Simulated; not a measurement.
# Yb2Cl2O6, PBE +U: a self-consistent calculation at fixed positions

Program: an electronic-structure code (development build), plane waves with its own PAW datasets. The cell is a known structure type with other elements put in, at an estimated volume. It was generated, and needn't be a real material.

## Input

Lengths are in Å, energies in eV and positions fractional. Keys for the starting density, mixing and convergence are left out.

```yaml
crystal:
  lattice:
    - [5.47832891, 0.0, 0.0]
    - [-2.73916496, 4.74438011, 0.0]
    - [-2.73916496, 1.58146037, 6.30404989]
  atoms:
    - { symbol: Yb, position: [0.0, 0.0, 0.0], spin: 1.0 }
    - { symbol: Yb, position: [0.5, 0.5, 0.5], spin: 1.0 }
    - { symbol: Cl, position: [0.25, 0.75, 0.75], spin: 0.0 }
    - { symbol: Cl, position: [0.75, 0.25, 0.25], spin: 0.0 }
    - { symbol: O, position: [0.5028, 0.75, 0.75], spin: 0.0 }
    - { symbol: O, position: [0.25, 0.0028, 0.75], spin: 0.0 }
    - { symbol: O, position: [0.9972, 0.4972, 0.75], spin: 0.0 }
    - { symbol: O, position: [0.4972, 0.25, 0.25], spin: 0.0 }
    - { symbol: O, position: [0.75, 0.9972, 0.25], spin: 0.0 }
    - { symbol: O, position: [0.0028, 0.5028, 0.25], spin: 0.0 }
kpoints:
  mp_grid: { grid: [4, 4, 3], shift: [0.0, 0.0, 0.5] }
magnetization:
  spin_polarized: true
scf:
  occupations: { method: fermi_dirac, width: 0.1188 }
hamiltonian:
  pseudopotentials: { kind: paw }
  xc: pbe
  hubbard: { projectors: atomic, sites: [{ species: Yb, l: f, u_eff: 3.63 }] }
total_charge: 1
basis:
  ecutwfc: 420
```

## Result

- Free energy: -33143.7168 eV per cell, -3314.3717 eV per atom (its zero depends on the PAW datasets)
- Energy extrapolated to zero smearing: -33143.6068 eV per cell
- Valence electrons: 97
- k-points at the start of the run: 26 (the crystal's symmetry wasn't imposed)
- Spin: collinear
- Total spin moment of the cell: about 0.0 μB

Electrons near each atom are the smooth valence density's integral over a sphere (radii in Å: Yb 1.40, Cl 1.28, O 0.95). The spheres may overlap, only waves up to 11 Å⁻¹ are summed, and the values aren't ionic charges. The spin moments are the program's own, from other spheres that don't overlap.

| Atom | Electrons | Spin moment, μB |
|---|---|---|
| Yb 1 | 21.94 | 0.00 |
| Yb 2 | 21.94 | 0.00 |
| Cl 3 | 10.68 | 0.13 |
| Cl 4 | 10.68 | -0.13 |
| O 5 | 6.08 | 0.13 |
| O 6 | 6.08 | 0.13 |
| O 7 | 6.08 | 0.13 |
| O 8 | 6.08 | -0.13 |
| O 9 | 6.08 | -0.13 |
| O 10 | 6.08 | -0.13 |

Long-wave Fourier components of the smooth valence density, as its integral over the cell times exp(-iG·r), in electrons:

| h k l | d, Å | Re | Im |
|---|---|---|---|
| 0 1 1 | 4.241 | 19.3 | 0.00 |
| 1 -1 0 | 4.241 | 19.3 | 0.00 |
| 1 0 -1 | 4.241 | 19.3 | 0.00 |
| 0 1 -1 | 3.349 | 51.4 | 0.00 |
| 1 -1 -2 | 3.349 | 51.4 | 0.00 |
| 1 0 1 | 3.349 | 51.4 | 0.00 |
| 0 0 2 | 3.152 | 0.25 | 0.00 |
| 1 -2 -1 | 2.739 | 28.5 | 0.00 |
| 1 1 0 | 2.739 | 28.5 | 0.00 |
| 2 -1 -1 | 2.739 | 28.5 | 0.00 |
| 1 -2 -2 | 2.512 | -16.1 | 0.00 |
| 1 -2 0 | 2.512 | 16.1 | 0.00 |
| 1 1 1 | 2.512 | 16.1 | 0.00 |
| 1 1 -1 | 2.512 | -16.1 | 0.00 |

This state isn't known to be the ground state.
